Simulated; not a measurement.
# Tl3AsS2, a composed functional: a self-consistent calculation at fixed positions

Program: an electronic-structure code (development build), plane waves with its own PAW datasets. The cell is a crystal's, with a point defect. It was generated, and needn't be a real material.

## Input

Lengths are in Å, energies in eV and positions fractional. Keys for the starting density, mixing and convergence are left out.

```yaml
crystal:
  lattice:
    - [6.058827, 0.002704, -0.007753]
    - [-1.654218, 5.82085, 0.00915]
    - [-1.664707, -2.185348, 5.399682]
  atoms:
    - { symbol: Tl, position: [0.050189, 0.036074, 0.647375] }
    - { symbol: Tl, position: [0.655381, 0.021459, 0.009265] }
    - { symbol: Tl, position: [0.022148, 0.584897, 0.994401] }
    - { symbol: As, position: [0.460303, 0.480225, 0.484229] }
    - { symbol: S, position: [0.390967, 0.394698, 0.070665] }
    - { symbol: S, position: [0.429788, 0.069617, 0.45545] }
kpoints:
  mp_grid: { grid: [4, 4, 4], shift: [0.0, 0.0, 0.0] }
magnetization:
  spin_polarized: false
scf:
  occupations: { method: fermi_dirac }
  lower_state_search: "off"
hamiltonian:
  pseudopotentials: { kind: paw }
  xc: { exchange: { rpbe: 0.87, b88: 0.13 }, correlation: pbe }
total_charge: 2
basis:
  ecutwfc: 420
```

## Result

- Free energy: -41074.5517 eV per cell, -6845.7586 eV per atom (its zero depends on the PAW datasets)
- Energy extrapolated to zero smearing: -41074.5257 eV per cell
- Valence electrons: 64
- k-points at the start of the run: 36
- Spin: not polarised

Electrons near each atom are the smooth valence density's integral over a sphere (radii in Å: Tl 1.40, As 1.40, S 1.32). The spheres may overlap, only waves up to 11 Å⁻¹ are summed, and the values aren't ionic charges.

| Atom | Electrons |
|---|---|
| Tl 1 | 11.11 |
| Tl 2 | 11.04 |
| Tl 3 | 11.08 |
| As 4 | 13.62 |
| S 5 | 5.17 |
| S 6 | 5.05 |

Long-wave Fourier components of the smooth valence density, as its integral over the cell times exp(-iG·r), in electrons:

| h k l | d, Å | Re | Im |
|---|---|---|---|
| 0 0 1 | 5.400 | 1.42 | 3.43 |
| 0 1 0 | 5.399 | -0.69 | -4.90 |
| 1 0 0 | 5.397 | -6.07 | -4.11 |
| 1 0 -1 | 4.839 | 10.5 | -0.98 |
| 1 -1 0 | 4.831 | 8.15 | 0.90 |
| 0 1 -1 | 4.826 | 1.05 | -2.49 |
| 1 -1 -1 | 3.607 | -24.0 | 0.02 |
| 1 1 -1 | 3.601 | -25.9 | 8.68 |
| 1 -1 1 | 3.594 | -23.1 | 9.14 |
| 0 1 1 | 3.257 | 2.05 | 11.1 |
| 1 1 0 | 3.254 | 4.58 | 14.2 |
| 1 0 1 | 3.252 | 10.2 | 17.5 |
| 1 0 -2 | 2.891 | -9.45 | 7.52 |
| 2 0 -1 | 2.889 | -13.6 | -13.2 |

This state isn't known to be the ground state.
